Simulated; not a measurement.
# Ag5B2O6, PBE: a self-consistent calculation at fixed positions

Program: an electronic-structure code (development build), plane waves with its own PAW datasets. The cell is a crystal's, with a point defect. It was generated, and needn't be a real material.

## Input

Lengths are in Å, energies in eV and positions fractional. Keys for the starting density, mixing and convergence are left out.

```yaml
crystal:
  lattice:
    - [5.012165, 8.641033, -0.095042]
    - [0.006568, -0.041374, 3.445229]
    - [5.006574, -2.864589, -1.103943]
  atoms:
    - { symbol: Ag, position: [0.249856, 0.296626, 0.754251] }
    - { symbol: Ag, position: [0.745561, 0.753148, 0.247252] }
    - { symbol: Ag, position: [0.256529, 0.745611, 0.240736] }
    - { symbol: Ag, position: [0.51629, 0.017702, 0.023928] }
    - { symbol: Ag, position: [0.004882, 0.504336, 0.472935] }
    - { symbol: B, position: [0.99266, 0.998121, 0.996521] }
    - { symbol: B, position: [0.504375, 0.506706, 0.481238] }
    - { symbol: O, position: [0.413991, 0.426192, 0.281017] }
    - { symbol: O, position: [0.927325, 0.911482, 0.786492] }
    - { symbol: O, position: [0.443002, 0.586629, 0.690105] }
    - { symbol: O, position: [0.922526, 0.095422, 0.227734] }
    - { symbol: O, position: [0.140123, 0.987173, 0.008497] }
    - { symbol: O, position: [0.63651, 0.482843, 0.497532] }
kpoints:
  mp_grid: { grid: [2, 5, 3], shift: [0.5, 0.5, 0.0] }
magnetization:
  spin_polarized: false
scf:
  occupations: { method: fermi_dirac }
  lower_state_search: "off"
hamiltonian:
  pseudopotentials: { kind: paw }
  xc: pbe
basis:
  ecutwfc: 420
```

## Result

- Free energy: -41664.1397 eV per cell, -3204.9338 eV per atom (its zero depends on the PAW datasets)
- Energy extrapolated to zero smearing: -41664.0435 eV per cell
- Valence electrons: 137
- k-points at the start of the run: 15
- Spin: not polarised

Electrons near each atom are the smooth valence density's integral over a sphere (radii in Å: Ag 1.40, B 1.15, O 0.95). The spheres may overlap, only waves up to 11 Å⁻¹ are summed, and the values aren't ionic charges.

| Atom | Electrons |
|---|---|
| Ag 1 | 17.88 |
| Ag 2 | 17.95 |
| Ag 3 | 18.16 |
| Ag 4 | 17.90 |
| Ag 5 | 18.02 |
| B 6 | 4.45 |
| B 7 | 5.30 |
| O 8 | 5.78 |
| O 9 | 5.71 |
| O 10 | 5.78 |
| O 11 | 5.74 |
| O 12 | 5.72 |
| O 13 | 5.78 |

Long-wave Fourier components of the smooth valence density, as its integral over the cell times exp(-iG·r), in electrons:

| h k l | d, Å | Re | Im |
|---|---|---|---|
| 1 0 0 | 9.988 | -1.32 | -16.4 |
| 0 0 1 | 5.776 | 0.61 | -22.9 |
| 1 0 1 | 5.010 | -0.80 | -4.28 |
| 2 0 0 | 4.994 | -1.11 | 2.63 |
| 1 0 -1 | 4.991 | -31.3 | -5.96 |
| 2 0 1 | 3.786 | -1.80 | 8.88 |
| 2 0 -1 | 3.770 | -3.47 | -13.3 |
| 0 1 0 | 3.388 | -4.50 | 13.2 |
| 3 0 0 | 3.329 | 2.53 | 17.3 |
| 1 -1 0 | 3.226 | 8.50 | 5.40 |
| 1 1 0 | 3.192 | -15.3 | 7.05 |
| 0 1 -1 | 3.184 | 11.8 | 2.43 |
| 1 -1 1 | 3.050 | -1.88 | 15.6 |
| 1 1 -1 | 3.017 | 2.62 | 11.1 |

This state isn't known to be the ground state.
